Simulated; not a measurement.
# Sr2CoO4, a composed functional +U: a self-consistent calculation at fixed positions

Program: an electronic-structure code (development build), plane waves with its own PAW datasets. The cell is a known structure type with other elements put in, at an estimated volume. It was generated, and needn't be a real material.

## Input

Lengths are in Å, energies in eV and positions fractional. Keys for the starting density, mixing and convergence are left out.

```yaml
crystal:
  lattice:
    - [0.0, 3.79488811, 0.0]
    - [3.79488811, 0.0, 0.0]
    - [1.89744456, 1.89744456, -6.2610146]
  atoms:
    - { symbol: Sr, position: [0.356, 0.356, 0.288] }
    - { symbol: Sr, position: [0.644, 0.644, 0.712] }
    - { symbol: Co, position: [0.0, 0.0, 0.0] }
    - { symbol: O, position: [0.5, 0.0, 0.0] }
    - { symbol: O, position: [0.0, 0.5, 0.0] }
    - { symbol: O, position: [0.157, 0.157, 0.686] }
    - { symbol: O, position: [0.843, 0.843, 0.314] }
kpoints:
  mp_grid: { grid: [5, 5, 3], shift: [0.0, 0.0, 0.0] }
magnetization:
  spin_polarized: false
scf:
  occupations: { method: fermi_dirac }
  lower_state_search: "off"
hamiltonian:
  pseudopotentials: { kind: paw }
  xc: { exchange: r2scan, correlation: pbesol }
  hubbard:
    projectors: all-electron-ortho-atomic
    sites: [{ species: Co, l: d, u_eff: 6.82 }]
basis:
  ecutwfc: 500
```

## Result

- Free energy: -14541.3912 eV per cell, -2077.3416 eV per atom (its zero depends on the PAW datasets)
- Energy extrapolated to zero smearing: -14541.2949 eV per cell
- Valence electrons: 61
- k-points at the start of the run: 24
- Spin: not polarised

Electrons near each atom are the smooth valence density's integral over a sphere (radii in Å: Sr 1.40, Co 1.39, O 0.95). The spheres may overlap, only waves up to 11 Å⁻¹ are summed, and the values aren't ionic charges.

| Atom | Electrons |
|---|---|
| Sr 1 | 8.12 |
| Sr 2 | 8.12 |
| Co 3 | 17.68 |
| O 4 | 5.74 |
| O 5 | 5.74 |
| O 6 | 5.65 |
| O 7 | 5.65 |

Eigenvalues of the Hubbard occupation matrices (for one spin):

- Co 3 3d: 0.26 0.30 0.99 0.99 1.00

Long-wave Fourier components of the smooth valence density, as its integral over the cell times exp(-iG·r), in electrons:

| h k l | d, Å | Re | Im |
|---|---|---|---|
| 0 0 1 | 6.261 | 18.7 | 0.00 |
| 0 1 0 | 3.632 | 11.9 | 0.00 |
| 0 1 1 | 3.632 | 11.9 | 0.00 |
| 1 0 0 | 3.632 | 11.9 | 0.00 |
| 1 0 1 | 3.632 | 11.9 | 0.00 |
| 0 0 2 | 3.131 | 6.63 | 0.00 |
| 0 1 2 | 2.808 | 11.2 | 0.00 |
| 1 0 2 | 2.808 | 11.2 | 0.00 |
| 0 1 -1 | 2.808 | 11.2 | 0.00 |
| 1 0 -1 | 2.808 | 11.2 | 0.00 |
| 1 -1 0 | 2.683 | 19.8 | 0.00 |
| 1 1 1 | 2.683 | 19.8 | 0.00 |
| 1 1 0 | 2.466 | -1.48 | 0.00 |
| 1 1 2 | 2.466 | -1.48 | 0.00 |

This state isn't known to be the ground state.
